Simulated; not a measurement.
# SmAl2Si2, PBE: a self-consistent calculation at fixed positions

Program: an electronic-structure code (development build), plane waves with its own PAW datasets. The cell is strained, with displaced atoms. It was generated, and needn't be a real material.

## Input

Lengths are in Å, energies in eV and positions fractional. Keys for the starting density, mixing and convergence are left out.

```yaml
crystal:
  lattice:
    - [4.236328, 0.114862, 0.054164]
    - [-2.018691, 3.600437, -0.00877]
    - [0.08666, 0.033831, 6.64547]
  atoms:
    - { symbol: Sm, position: [0.030512, 0.096044, 0.99993] }
    - { symbol: Al, position: [0.330508, 0.723495, 0.662483] }
    - { symbol: Al, position: [0.701746, 0.347159, 0.339789] }
    - { symbol: Si, position: [0.316781, 0.631717, 0.258973] }
    - { symbol: Si, position: [0.705192, 0.36935, 0.701528] }
kpoints:
  mp_grid: { grid: [5, 5, 3], shift: [0.5, 0.0, 0.5] }
magnetization:
  spin_polarized: false
scf:
  occupations: { method: fermi_dirac }
  lower_state_search: "off"
hamiltonian:
  pseudopotentials: { kind: paw }
  xc: pbe
basis:
  ecutwfc: 420
```

## Result

- Free energy: -10587.7322 eV per cell, -2117.5464 eV per atom (its zero depends on the PAW datasets)
- Energy extrapolated to zero smearing: -10587.3332 eV per cell
- Valence electrons: 30
- k-points at the start of the run: 38
- Spin: not polarised

Electrons near each atom are the smooth valence density's integral over a sphere (radii in Å: Sm 1.40, Al 1.40, Si 1.40). The spheres may overlap, only waves up to 11 Å⁻¹ are summed, and the values aren't ionic charges.

| Atom | Electrons |
|---|---|
| Sm 1 | 13.78 |
| Al 2 | 2.21 |
| Al 3 | 2.28 |
| Si 4 | 3.53 |
| Si 5 | 3.56 |

Long-wave Fourier components of the smooth valence density, as the integral over the cell of the density times exp(-iG·r), in electrons:

| h k l | d, Å | Re | Im |
|---|---|---|---|
| 0 0 1 | 6.644 | 10.4 | -0.12 |
| 1 0 0 | 3.750 | 8.21 | -1.83 |
| 0 1 0 | 3.654 | 5.29 | -5.74 |
| 1 -1 0 | 3.578 | 6.41 | 4.03 |
| 0 0 2 | 3.322 | 6.24 | -0.69 |
| 1 0 1 | 3.304 | 8.16 | -2.16 |
| 1 0 -1 | 3.228 | 11.0 | -2.23 |
| 0 1 1 | 3.214 | 9.03 | -4.73 |
| 0 1 -1 | 3.189 | 7.19 | -5.28 |
| 1 -1 1 | 3.173 | 10.6 | 3.80 |
| 1 -1 -1 | 3.128 | 7.39 | 4.19 |
| 1 0 2 | 2.521 | 7.54 | -1.18 |
| 0 1 2 | 2.469 | 6.32 | -3.81 |
| 1 -1 2 | 2.455 | 6.69 | 2.76 |

This state isn't known to be the ground state. Spin polarisation was switched off, and a magnetic state may lie much lower.
